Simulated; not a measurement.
# La2In2Pd4Si, r2SCAN: a self-consistent calculation at fixed positions

Program: an electronic-structure code (development build), plane waves with its own PAW datasets. The cell is a crystal's, with a point defect. It was generated, and needn't be a real material.

## Input

Lengths are in Å, energies in eV and positions fractional. Keys for the starting density, mixing and convergence are left out.

```yaml
crystal:
  lattice:
    - [2.376297, 4.128986, 0.0222]
    - [-2.36906, 4.124808, 0.017386]
    - [0.009694, 0.04603, 9.712763]
  atoms:
    - { symbol: La, position: [0.346957, 0.302203, 0.251898] }
    - { symbol: La, position: [0.665206, 0.658863, 0.754909] }
    - { symbol: In, position: [0.002383, 0.00324, 0.000866] }
    - { symbol: In, position: [0.003102, 0.00888, 0.499087] }
    - { symbol: Pd, position: [0.331528, 0.332544, 0.580809] }
    - { symbol: Pd, position: [0.667051, 0.6629, 0.080821] }
    - { symbol: Pd, position: [0.32928, 0.347383, 0.91802] }
    - { symbol: Pd, position: [0.662734, 0.672704, 0.423844] }
    - { symbol: Si, position: [0.991847, 0.989438, 0.259635] }
kpoints:
  mp_grid: { grid: [5, 5, 2], shift: [0.0, 0.0, 0.0] }
magnetization:
  spin_polarized: false
scf:
  occupations: { method: fermi_dirac, width: 0.1442 }
  lower_state_search: "off"
hamiltonian:
  pseudopotentials: { kind: paw }
  xc: r2scan
basis:
  ecutwfc: 500
```

## Result

- Free energy: -52339.6849 eV per cell, -5815.5205 eV per atom (its zero depends on the PAW datasets)
- Energy extrapolated to zero smearing: -52339.5464 eV per cell
- Valence electrons: 124
- k-points at the start of the run: 26
- Spin: not polarised

Electrons near each atom are the smooth valence density's integral over a sphere (radii in Å: La 1.40, In 1.40, Pd 1.40, Si 1.40). The spheres may overlap, only waves up to 11 Å⁻¹ are summed, and the values aren't ionic charges.

| Atom | Electrons |
|---|---|
| La 1 | 8.39 |
| La 2 | 8.11 |
| In 3 | 11.60 |
| In 4 | 11.69 |
| Pd 5 | 17.26 |
| Pd 6 | 17.26 |
| Pd 7 | 17.27 |
| Pd 8 | 17.26 |
| Si 9 | 3.69 |

Long-wave Fourier components of the smooth valence density, as its integral over the cell times exp(-iG·r), in electrons:

| h k l | d, Å | Re | Im |
|---|---|---|---|
| 0 0 1 | 9.712 | -0.33 | -3.18 |
| 0 0 2 | 4.856 | 36.4 | 0.55 |
| 1 1 0 | 4.127 | -13.1 | -1.01 |
| 1 0 0 | 4.117 | -13.8 | -0.46 |
| 0 1 0 | 4.111 | -13.4 | -0.59 |
| 1 1 1 | 3.811 | -12.1 | -0.60 |
| 1 0 1 | 3.799 | 14.0 | -1.22 |
| 0 1 1 | 3.790 | 11.0 | -3.29 |
| 1 1 -1 | 3.785 | 14.5 | 1.60 |
| 1 0 -1 | 3.782 | -13.2 | 1.63 |
| 0 1 -1 | 3.782 | -14.3 | 4.55 |
| 0 0 3 | 3.237 | -1.34 | 1.42 |
| 1 1 2 | 3.160 | 5.39 | -0.73 |
| 1 0 2 | 3.150 | 6.66 | 0.05 |

This state isn't known to be the ground state.
